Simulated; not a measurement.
# Y4Nb2Ga4C2, r2SCAN: a self-consistent calculation at fixed positions

Program: an electronic-structure code (development build), plane waves with its own PAW datasets. The cell is a known structure type with other elements put in, then strained and with its atoms displaced. It was generated, and needn't be a real material.

## Input

Lengths are in Å, energies in eV and positions fractional. Keys for the starting density, mixing and convergence are left out.

```yaml
crystal:
  lattice:
    - [7.187878, -0.120848, 0.102182]
    - [-0.120848, 7.002166, -0.21558]
    - [0.061672, -0.130114, 4.169854]
  atoms:
    - { symbol: "Y", position: [0.187572, 0.683347, 0.550586] }
    - { symbol: "Y", position: [0.332729, 0.162416, 0.51597] }
    - { symbol: "Y", position: [0.816142, 0.316958, 0.507458] }
    - { symbol: "Y", position: [0.671228, 0.807576, 0.513086] }
    - { symbol: Nb, position: [0.002547, 0.007316, 0.955481] }
    - { symbol: Nb, position: [0.498758, 0.490106, 0.00175] }
    - { symbol: Ga, position: [0.606452, 0.125355, 0.029357] }
    - { symbol: Ga, position: [0.863189, 0.645645, 0.939802] }
    - { symbol: Ga, position: [0.373866, 0.87425, 0.005883] }
    - { symbol: Ga, position: [0.106703, 0.396125, 0.980486] }
    - { symbol: C, position: [0.96405, 0.987668, 0.502328] }
    - { symbol: C, position: [0.501265, 0.490819, 0.503488] }
kpoints:
  mp_grid: { grid: [3, 3, 4], shift: [0.5, 0.0, 0.0] }
magnetization:
  spin_polarized: false
scf:
  occupations: { method: cold, width: 0.2716 }
  lower_state_search: "off"
hamiltonian:
  pseudopotentials: { kind: paw }
  xc: r2scan
basis:
  ecutwfc: 500
```

## Result

- Free energy: -40235.3011 eV per cell, -3352.9418 eV per atom (its zero depends on the PAW datasets)
- Energy extrapolated to zero smearing: -40235.2969 eV per cell
- Valence electrons: 130
- k-points at the start of the run: 19
- Spin: not polarised

Electrons near each atom are the smooth valence density's integral over a sphere (radii in Å: Y 1.40, Nb 1.40, Ga 1.40, C 1.06). The spheres may overlap, only waves up to 11 Å⁻¹ are summed, and the values aren't ionic charges.

| Atom | Electrons |
|---|---|
| Y 1 | 9.04 |
| Y 2 | 8.98 |
| Y 3 | 8.98 |
| Y 4 | 9.10 |
| Nb 5 | 11.61 |
| Nb 6 | 11.52 |
| Ga 7 | 12.42 |
| Ga 8 | 12.42 |
| Ga 9 | 12.48 |
| Ga 10 | 12.29 |
| C 11 | 3.88 |
| C 12 | 3.85 |

Long-wave Fourier components of the smooth valence density, as its integral over the cell times exp(-iG·r), in electrons:

| h k l | d, Å | Re | Im |
|---|---|---|---|
| 1 0 0 | 7.183 | -2.49 | 1.16 |
| 0 1 0 | 6.989 | 0.64 | 1.91 |
| 1 -1 0 | 5.093 | -3.08 | -2.24 |
| 1 1 0 | 4.929 | -2.08 | 0.56 |
| 0 0 1 | 4.163 | 24.6 | 9.39 |
| 0 1 -1 | 3.677 | 4.33 | 3.19 |
| 1 0 1 | 3.645 | 0.73 | 6.49 |
| 2 0 0 | 3.591 | 9.08 | 1.91 |
| 1 0 -1 | 3.559 | -0.38 | -9.03 |
| 0 2 0 | 3.495 | 5.38 | -0.38 |
| 0 1 1 | 3.484 | -4.92 | -2.54 |
| 1 -1 1 | 3.329 | -3.17 | 2.68 |
| 2 -1 0 | 3.238 | 11.2 | 9.08 |
| 1 1 -1 | 3.219 | -6.50 | 2.88 |

This state isn't known to be the ground state.
